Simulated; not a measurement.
# F4Bi2Ag2S2, a composed functional: a self-consistent calculation at fixed positions

Program: an electronic-structure code (development build), plane waves with its own PAW datasets. The cell is a known structure type with other elements put in, then strained and with its atoms displaced. It was generated, and needn't be a real material.

## Input

Lengths are in Å, energies in eV and positions fractional. Keys for the starting density, mixing and convergence are left out.

```yaml
crystal:
  lattice:
    - [3.605231, 0.015589, 0.001011]
    - [1.775701, -6.142077, -0.017856]
    - [-0.002246, -0.023632, -8.008839]
  atoms:
    - { symbol: F, position: [0.339232, 0.307861, 0.440917] }
    - { symbol: F, position: [0.692884, 0.682933, 0.936609] }
    - { symbol: F, position: [0.673288, 0.698071, 0.557583] }
    - { symbol: F, position: [0.336546, 0.326701, 0.06976] }
    - { symbol: Bi, position: [0.268977, 0.420359, 0.745242] }
    - { symbol: Bi, position: [0.732402, 0.594362, 0.266416] }
    - { symbol: Ag, position: [0.007792, 0.996452, 0.515708] }
    - { symbol: Ag, position: [0.998035, 0.984342, 0.006195] }
    - { symbol: S, position: [0.907611, 0.162678, 0.736432] }
    - { symbol: S, position: [0.098087, 0.825989, 0.259082] }
kpoints:
  mp_grid: { grid: [5, 3, 3], shift: [0.5, 0.5, 0.0] }
magnetization:
  spin_polarized: false
scf:
  occupations: { method: fermi_dirac, width: 0.029 }
  lower_state_search: "off"
hamiltonian:
  pseudopotentials: { kind: paw }
  xc: { exchange: rpw86, correlation: lda }
basis:
  ecutwfc: 420
```

## Result

- Free energy: -45702.8939 eV per cell, -4570.2894 eV per atom (its zero depends on the PAW datasets)
- Energy extrapolated to zero smearing: -45702.8939 eV per cell
- Valence electrons: 108
- k-points at the start of the run: 23
- Spin: not polarised

Electrons near each atom are the smooth valence density's integral over a sphere (radii in Å: F 0.96, Bi 1.40, Ag 1.40, S 1.32). The spheres may overlap, only waves up to 11 Å⁻¹ are summed, and the values aren't ionic charges.

| Atom | Electrons |
|---|---|
| F 1 | 6.67 |
| F 2 | 6.66 |
| F 3 | 6.68 |
| F 4 | 6.64 |
| Bi 5 | 12.72 |
| Bi 6 | 12.87 |
| Ag 7 | 18.41 |
| Ag 8 | 18.11 |
| S 9 | 6.04 |
| S 10 | 6.02 |

Long-wave Fourier components of the smooth valence density, as its integral over the cell times exp(-iG·r), in electrons:

| h k l | d, Å | Re | Im |
|---|---|---|---|
| 0 0 1 | 8.009 | -2.66 | 0.78 |
| 0 1 0 | 6.150 | 7.29 | 3.38 |
| 0 1 1 | 4.892 | 9.88 | 2.03 |
| 0 1 -1 | 4.864 | -10.2 | -0.02 |
| 0 0 2 | 4.004 | 19.6 | -3.11 |
| 1 0 0 | 3.468 | 20.1 | 0.10 |
| 1 1 0 | 3.451 | 11.2 | 2.98 |
| 0 1 2 | 3.365 | 29.9 | -3.28 |
| 0 1 -2 | 3.347 | 34.5 | 6.09 |
| 1 0 -1 | 3.185 | -4.85 | -0.96 |
| 1 0 1 | 3.180 | 6.09 | 1.82 |
| 1 1 1 | 3.171 | -4.92 | 3.76 |
| 1 1 -1 | 3.168 | 6.03 | 1.58 |
| 0 2 0 | 3.075 | 14.2 | 2.93 |

This state isn't known to be the ground state.
